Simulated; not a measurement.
# B23Si4, r2SCAN: a self-consistent calculation at fixed positions

Program: an electronic-structure code (development build), plane waves with its own PAW datasets. The cell is a crystal's, with a point defect. It was generated, and needn't be a real material.

## Input

Lengths are in Å, energies in eV and positions fractional. Keys for the starting density, mixing and convergence are left out.

```yaml
crystal:
  lattice:
    - [8.395866, 4.220491, 0.006812]
    - [0.01374, 8.413501, 0.020809]
    - [-0.001796, 0.010404, 4.2263]
  atoms:
    - { symbol: B, position: [0.091628, 0.205341, 0.510958] }
    - { symbol: B, position: [0.100002, 0.709095, 0.519119] }
    - { symbol: B, position: [0.606197, 0.454195, 0.528004] }
    - { symbol: B, position: [0.603282, 0.95147, 0.501815] }
    - { symbol: B, position: [0.251804, 0.480394, 0.509049] }
    - { symbol: B, position: [0.244523, 0.96995, 0.492177] }
    - { symbol: B, position: [0.754552, 0.221972, 0.498352] }
    - { symbol: B, position: [0.764262, 0.722719, 0.476085] }
    - { symbol: B, position: [0.387891, 0.068881, 0.511419] }
    - { symbol: B, position: [0.386353, 0.56521, 0.499905] }
    - { symbol: B, position: [0.897997, 0.306448, 0.503719] }
    - { symbol: B, position: [0.2455, 0.273078, 0.505916] }
    - { symbol: B, position: [0.256494, 0.762437, 0.519564] }
    - { symbol: B, position: [0.749919, 0.023013, 0.489656] }
    - { symbol: B, position: [0.750996, 0.533056, 0.507211] }
    - { symbol: B, position: [0.269278, 0.121498, 0.183701] }
    - { symbol: B, position: [0.240401, 0.63382, 0.215317] }
    - { symbol: B, position: [0.740219, 0.383018, 0.213657] }
    - { symbol: B, position: [0.759748, 0.866553, 0.217419] }
    - { symbol: B, position: [0.251795, 0.117105, 0.82244] }
    - { symbol: B, position: [0.267354, 0.608442, 0.817703] }
    - { symbol: B, position: [0.7537, 0.359412, 0.799816] }
    - { symbol: B, position: [0.739626, 0.87427, 0.774088] }
    - { symbol: Si, position: [0.998652, 0.015811, 0.002575] }
    - { symbol: Si, position: [0.993017, 0.509564, 0.981911] }
    - { symbol: Si, position: [0.490197, 0.251725, 0.996206] }
    - { symbol: Si, position: [0.493249, 0.740775, 0.99375] }
kpoints:
  mp_grid: { grid: [2, 3, 4], shift: [0.5, 0.5, 0.5] }
magnetization:
  spin_polarized: false
scf:
  occupations: { method: fermi_dirac }
  lower_state_search: "off"
hamiltonian:
  pseudopotentials: { kind: paw }
  xc: r2scan
basis:
  ecutwfc: 500
```

## Result

- Free energy: -6135.7456 eV per cell, -227.2498 eV per atom (its zero depends on the PAW datasets)
- Energy extrapolated to zero smearing: -6135.6579 eV per cell
- Valence electrons: 85
- k-points at the start of the run: 12
- Spin: not polarised

Electrons near each atom are the smooth valence density's integral over a sphere (radii in Å: B 1.15, Si 1.40). The spheres may overlap, only waves up to 11 Å⁻¹ are summed, and the values aren't ionic charges.

| Atom | Electrons |
|---|---|
| B 1 | 3.24 |
| B 2 | 2.95 |
| B 3 | 3.35 |
| B 4 | 3.39 |
| B 5 | 3.43 |
| B 6 | 3.14 |
| B 7 | 3.42 |
| B 8 | 3.38 |
| B 9 | 3.47 |
| B 10 | 3.71 |
| B 11 | 3.51 |
| B 12 | 3.42 |
| B 13 | 3.73 |
| B 14 | 3.25 |
| B 15 | 3.35 |
| B 16 | 3.40 |
| B 17 | 3.52 |
| B 18 | 3.36 |
| B 19 | 3.25 |
| B 20 | 3.42 |
| B 21 | 3.44 |
| B 22 | 3.42 |
| B 23 | 3.20 |
| Si 24 | 2.46 |
| Si 25 | 2.45 |
| Si 26 | 2.43 |
| Si 27 | 2.44 |

Long-wave Fourier components of the smooth valence density, as its integral over the cell times exp(-iG·r), in electrons:

| h k l | d, Å | Re | Im |
|---|---|---|---|
| 1 0 0 | 8.389 | -1.99 | -1.75 |
| 1 1 0 | 7.531 | 1.03 | -2.44 |
| 0 1 0 | 7.511 | -1.23 | -2.20 |
| 2 1 0 | 4.665 | 1.75 | -2.04 |
| 1 -1 0 | 4.651 | -1.69 | 1.29 |
| 0 0 1 | 4.226 | -18.3 | 0.98 |
| 1 2 0 | 4.207 | -18.2 | 0.48 |
| 2 0 0 | 4.194 | -21.5 | -0.07 |
| 1 0 -1 | 3.776 | 0.28 | 0.29 |
| 1 0 1 | 3.773 | 1.50 | -0.16 |
| 2 2 0 | 3.765 | 2.70 | 0.13 |
| 0 2 0 | 3.756 | 0.93 | -2.55 |
| 1 1 1 | 3.692 | -0.32 | 1.57 |
| 0 1 1 | 3.691 | 1.33 | 0.48 |

This state isn't known to be the ground state.
